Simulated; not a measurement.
# Cs2Cu4Br6, r2SCAN with spin-orbit coupling: a self-consistent calculation at fixed positions

Program: an electronic-structure code (development build), plane waves with its own PAW datasets. The cell is strained, with displaced atoms. It was generated, and needn't be a real material.

## Input

Lengths are in Å, energies in eV and positions fractional. Keys for the starting density, mixing and convergence are left out.

```yaml
crystal:
  lattice:
    - [4.949845, 6.17742, 0.023162]
    - [4.952706, -6.179707, 0.012026]
    - [-0.020722, -0.005243, -5.847482]
  atoms:
    - { symbol: Cs, position: [0.700143, 0.32053, 0.716767] }
    - { symbol: Cs, position: [0.319289, 0.663022, 0.269345] }
    - { symbol: Cu, position: [0.841261, 0.845734, 0.983719] }
    - { symbol: Cu, position: [0.170354, 0.214351, 0.496715] }
    - { symbol: Cu, position: [0.142581, 0.131546, 0.012491] }
    - { symbol: Cu, position: [0.815432, 0.851157, 0.512836] }
    - { symbol: Br, position: [0.116853, 0.87097, 0.708642] }
    - { symbol: Br, position: [0.904301, 0.095554, 0.270424] }
    - { symbol: Br, position: [0.611647, 0.833615, 0.769299] }
    - { symbol: Br, position: [0.408203, 0.178157, 0.275008] }
    - { symbol: Br, position: [0.853488, 0.632132, 0.253941] }
    - { symbol: Br, position: [0.16581, 0.363973, 0.767569] }
kpoints:
  mp_grid: { grid: [3, 3, 3], shift: [0.5, 0.5, 0.0] }
magnetization:
  noncollinear: true
  spin_orbit: true
scf:
  occupations: { method: fermi_dirac }
hamiltonian:
  pseudopotentials: { kind: paw_fr }
  xc: r2scan
basis:
  ecutwfc: 500
```

## Result

- Free energy: -54610.6404 eV per cell, -4550.8867 eV per atom (its zero depends on the PAW datasets)
- Energy extrapolated to zero smearing: -54610.6404 eV per cell
- Valence electrons: 136
- k-points at the start of the run: 14
- Spin: spinor wavefunctions, with every site's spin moment under 0.01 μB

Electrons near each atom are the smooth valence density's integral over a sphere (radii in Å: Cs 1.40, Cu 1.40, Br 1.40). The spheres may overlap, only waves up to 11 Å⁻¹ are summed, and the values aren't ionic charges.

| Atom | Electrons |
|---|---|
| Cs 1 | 6.69 |
| Cs 2 | 6.67 |
| Cu 3 | 18.72 |
| Cu 4 | 19.01 |
| Cu 5 | 18.51 |
| Cu 6 | 18.79 |
| Br 7 | 6.13 |
| Br 8 | 6.28 |
| Br 9 | 6.38 |
| Br 10 | 6.18 |
| Br 11 | 6.22 |
| Br 12 | 6.60 |

Long-wave Fourier components of the smooth valence density, as its integral over the cell times exp(-iG·r), in electrons:

| h k l | d, Å | Re | Im |
|---|---|---|---|
| 0 1 0 | 7.729 | 37.2 | -1.12 |
| 1 0 0 | 7.726 | 38.3 | 1.65 |
| 1 -1 0 | 6.179 | 67.7 | 8.22 |
| 0 0 1 | 5.847 | -4.08 | 1.26 |
| 1 1 0 | 4.951 | -28.3 | 4.07 |
| 1 0 -1 | 4.678 | 10.0 | 0.08 |
| 0 1 -1 | 4.673 | 8.16 | 3.86 |
| 0 1 1 | 4.653 | 4.33 | 6.07 |
| 1 0 1 | 4.648 | -1.28 | 1.17 |
| 1 -1 -1 | 4.251 | 3.97 | -6.06 |
| 1 -1 1 | 4.243 | -0.15 | -6.21 |
| 0 2 0 | 3.865 | -35.4 | 7.48 |
| 2 0 0 | 3.863 | -35.0 | -2.16 |
| 1 -2 0 | 3.804 | 37.2 | 3.96 |

This state isn't known to be the ground state.
